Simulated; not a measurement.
# I2Yb2Bi4O9, PBE: a self-consistent calculation at fixed positions

Program: an electronic-structure code (development build), plane waves with its own PAW datasets. The cell is a crystal's, with a point defect. It was generated, and needn't be a real material.

## Input

Lengths are in Å, energies in eV and positions fractional. Keys for the starting density, mixing and convergence are left out.

```yaml
crystal:
  lattice:
    - [7.600213, 0.041888, 0.046133]
    - [0.020944, 3.804891, 0.062949]
    - [0.056836, 0.155107, 9.260883]
  atoms:
    - { symbol: I, position: [0.995224, 0.011133, 0.503041] }
    - { symbol: I, position: [0.497131, 0.998454, 0.503764] }
    - { symbol: Yb, position: [0.004572, 0.994069, 0.996886], spin: 1.0 }
    - { symbol: Yb, position: [0.501822, 0.006088, 0.003721], spin: -1.0 }
    - { symbol: Bi, position: [0.242051, 0.510086, 0.74384] }
    - { symbol: Bi, position: [0.75006, 0.498324, 0.742772] }
    - { symbol: Bi, position: [0.252463, 0.512647, 0.262006] }
    - { symbol: Bi, position: [0.75251, 0.501602, 0.254184] }
    - { symbol: O, position: [0.251862, 0.990623, 0.861508] }
    - { symbol: O, position: [0.749539, 0.008641, 0.857636] }
    - { symbol: O, position: [0.999012, 0.484797, 0.866166] }
    - { symbol: O, position: [0.503935, 0.505563, 0.865497] }
    - { symbol: O, position: [0.251374, 0.98702, 0.134568] }
    - { symbol: O, position: [0.743175, 0.006477, 0.135545] }
    - { symbol: O, position: [0.998664, 0.508315, 0.133663] }
    - { symbol: O, position: [0.501127, 0.50234, 0.134844] }
    - { symbol: O, position: [0.716675, 0.338848, 0.512667] }
kpoints:
  mp_grid: { grid: [3, 5, 2], shift: [0.0, 0.5, 0.5] }
magnetization:
  spin_polarized: true
scf:
  occupations: { method: fermi_dirac, width: 0.0152 }
hamiltonian:
  pseudopotentials: { kind: paw }
  xc: pbe
basis:
  ecutwfc: 420
```

## Result

- Free energy: -97309.9051 eV per cell, -5724.1121 eV per atom (its zero depends on the PAW datasets)
- Energy extrapolated to zero smearing: -97309.9014 eV per cell
- Valence electrons: 196
- k-points at the start of the run: 15
- Spin: collinear
- Total spin moment of the cell: about -0.1 μB

Electrons near each atom are the smooth valence density's integral over a sphere (radii in Å: I 1.40, Yb 1.40, Bi 1.40, O 0.95). The spheres may overlap, only waves up to 11 Å⁻¹ are summed, and the values aren't ionic charges. The spin moments are the program's own, from other spheres that don't overlap.

| Atom | Electrons | Spin moment, μB |
|---|---|---|
| I 1 | 15.13 | 0.00 |
| I 2 | 15.11 | 0.00 |
| Yb 3 | 22.27 | 0.79 |
| Yb 4 | 22.28 | -0.82 |
| Bi 5 | 12.85 | 0.00 |
| Bi 6 | 12.96 | 0.00 |
| Bi 7 | 12.80 | 0.00 |
| Bi 8 | 12.89 | 0.00 |
| O 9 | 5.74 | 0.00 |
| O 10 | 5.75 | -0.02 |
| O 11 | 5.76 | 0.02 |
| O 12 | 5.72 | -0.03 |
| O 13 | 5.74 | 0.00 |
| O 14 | 5.75 | -0.01 |
| O 15 | 5.73 | 0.02 |
| O 16 | 5.74 | -0.03 |
| O 17 | 5.61 | -0.01 |

Long-wave Fourier components of the smooth valence density, as its integral over the cell times exp(-iG·r), in electrons:

| h k l | d, Å | Re | Im |
|---|---|---|---|
| 0 0 1 | 9.257 | 36.1 | 1.34 |
| 1 0 0 | 7.599 | -0.85 | 5.72 |
| 1 0 1 | 5.908 | 0.29 | -3.86 |
| 1 0 -1 | 5.840 | 1.37 | -6.88 |
| 0 0 2 | 4.628 | 22.0 | -1.86 |
| 1 0 2 | 3.974 | 0.60 | 6.20 |
| 1 0 -2 | 3.932 | -3.10 | 2.18 |
| 0 1 0 | 3.803 | 19.7 | -3.30 |
| 2 0 0 | 3.800 | 17.8 | -3.13 |
| 0 1 1 | 3.560 | 18.3 | 5.28 |
| 2 0 1 | 3.530 | 20.9 | -1.00 |
| 2 0 -1 | 3.501 | 18.1 | -0.67 |
| 0 1 -1 | 3.478 | 15.8 | 4.37 |
| 1 1 0 | 3.416 | 6.10 | -2.14 |

This state isn't known to be the ground state.
